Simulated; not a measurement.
# Sc3BrB, PBE: a self-consistent calculation at fixed positions

Program: an electronic-structure code (development build), plane waves with its own PAW datasets. The cell is a known structure type with other elements put in, at an estimated volume. It was generated, and needn't be a real material.

## Input

Lengths are in Å, energies in eV and positions fractional. Keys for the starting density, mixing and convergence are left out.

```yaml
crystal:
  lattice:
    - [4.653848, 0.0, 0.0]
    - [0.0, 4.653848, 0.0]
    - [0.0, 0.0, 4.653848]
  atoms:
    - { symbol: Sc, position: [0.0, 0.5, 0.5] }
    - { symbol: Sc, position: [0.5, 0.0, 0.5] }
    - { symbol: Sc, position: [0.5, 0.5, 0.0] }
    - { symbol: Br, position: [0.0, 0.0, 0.0] }
    - { symbol: B, position: [0.5, 0.5, 0.5] }
kpoints:
  mp_grid: { grid: [4, 4, 4], shift: [0.0, 0.0, 0.0] }
magnetization:
  spin_polarized: false
scf:
  occupations: { method: fermi_dirac }
  lower_state_search: "off"
hamiltonian:
  pseudopotentials: { kind: paw }
  xc: pbe
basis:
  ecutwfc: 420
```

## Result

- Free energy: -9347.6928 eV per cell, -1869.5386 eV per atom (its zero depends on the PAW datasets)
- Energy extrapolated to zero smearing: -9347.6031 eV per cell
- Valence electrons: 43
- k-points at the start of the run: 10
- Spin: not polarised

Electrons near each atom are the smooth valence density's integral over a sphere (radii in Å: Sc 1.40, Br 1.40, B 1.15). The spheres may overlap, only waves up to 11 Å⁻¹ are summed, and the values aren't ionic charges.

| Atom | Electrons |
|---|---|
| Sc 1 | 9.63 |
| Sc 2 | 9.63 |
| Sc 3 | 9.63 |
| Br 4 | 6.01 |
| B 5 | 2.94 |

Long-wave Fourier components of the smooth valence density, as its integral over the cell times exp(-iG·r), in electrons:

| h k l | d, Å | Re | Im |
|---|---|---|---|
| 0 0 1 | 4.654 | -6.11 | 0.00 |
| 0 1 0 | 4.654 | -6.11 | 0.00 |
| 1 0 0 | 4.654 | -6.11 | 0.00 |
| 0 1 1 | 3.291 | -1.69 | 0.00 |
| 0 1 -1 | 3.291 | -1.69 | 0.00 |
| 1 0 1 | 3.291 | -1.69 | 0.00 |
| 1 0 -1 | 3.291 | -1.69 | 0.00 |
| 1 1 0 | 3.291 | -1.69 | 0.00 |
| 1 -1 0 | 3.291 | -1.69 | 0.00 |
| 1 1 1 | 2.687 | 18.2 | 0.00 |
| 1 1 -1 | 2.687 | 18.2 | 0.00 |
| 1 -1 1 | 2.687 | 18.2 | 0.00 |
| 1 -1 -1 | 2.687 | 18.2 | 0.00 |
| 0 0 2 | 2.327 | 17.1 | 0.00 |

This state isn't known to be the ground state.
